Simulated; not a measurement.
# Tb8, PBE: a self-consistent calculation at fixed positions

Program: an electronic-structure code (development build), plane waves with its own PAW datasets. The cell is strained, with displaced atoms. It was generated, and needn't be a real material.

## Input

Lengths are in Å, energies in eV and positions fractional. Keys for the starting density, mixing and convergence are left out.

```yaml
crystal:
  lattice:
    - [-3.956138, 4.055171, 3.99887]
    - [4.013391, -3.96366, 3.964612]
    - [3.997671, 4.005193, -3.907359]
  atoms:
    - { symbol: Tb, position: [0.013364, 0.024548, 0.032634] }
    - { symbol: Tb, position: [0.996641, 0.496191, 0.000848] }
    - { symbol: Tb, position: [0.500627, 0.013858, 0.020747] }
    - { symbol: Tb, position: [0.523629, 0.998152, 0.527195] }
    - { symbol: Tb, position: [0.484792, 0.46679, 0.983335] }
    - { symbol: Tb, position: [0.520756, 0.520256, 0.515861] }
    - { symbol: Tb, position: [0.012036, 3.0e-05, 0.493802] }
    - { symbol: Tb, position: [0.008922, 0.486738, 0.501967] }
kpoints:
  mp_grid: { grid: [3, 3, 3], shift: [0.0, 0.5, 0.5] }
magnetization:
  spin_polarized: false
scf:
  occupations: { method: fermi_dirac }
  lower_state_search: "off"
hamiltonian:
  pseudopotentials: { kind: paw }
  xc: pbe
basis:
  ecutwfc: 420
```

## Result

- Free energy: -79509.9889 eV per cell, -9938.7486 eV per atom (its zero depends on the PAW datasets)
- Energy extrapolated to zero smearing: -79506.8576 eV per cell
- Valence electrons: 152
- k-points at the start of the run: 14
- Spin: not polarised

Electrons near each atom are the smooth valence density's integral over a sphere (radii in Å: Tb 1.40). The spheres may overlap, only waves up to 11 Å⁻¹ are summed, and the values aren't ionic charges.

| Atom | Electrons |
|---|---|
| Tb 1 | 16.90 |
| Tb 2 | 16.88 |
| Tb 3 | 16.89 |
| Tb 4 | 16.89 |
| Tb 5 | 16.89 |
| Tb 6 | 16.88 |
| Tb 7 | 16.89 |
| Tb 8 | 16.89 |

Long-wave Fourier components of the smooth valence density, as its integral over the cell times exp(-iG·r), in electrons:

| h k l | d, Å | Re | Im |
|---|---|---|---|
| 1 0 0 | 5.729 | 0.26 | -0.13 |
| 0 0 1 | 5.710 | -0.24 | 0.14 |
| 0 1 0 | 5.687 | 0.29 | -6.79 |
| 1 -1 0 | 5.653 | 0.24 | 1.58 |
| 1 0 -1 | 5.607 | 0.11 | 2.92 |
| 0 1 -1 | 5.600 | 0.26 | -1.84 |
| 1 -1 1 | 4.029 | -0.95 | -5.97 |
| 1 -1 -1 | 4.005 | -0.51 | -3.60 |
| 1 1 -1 | 3.981 | -0.01 | 5.88 |
| 1 0 1 | 3.325 | -1.08 | -9.61 |
| 0 1 1 | 3.310 | -0.66 | -11.6 |
| 1 1 0 | 3.306 | -1.18 | -1.41 |
| 2 -1 0 | 3.286 | -0.41 | -0.78 |
| 2 0 -1 | 3.264 | 0.38 | 10.7 |

This state isn't known to be the ground state.
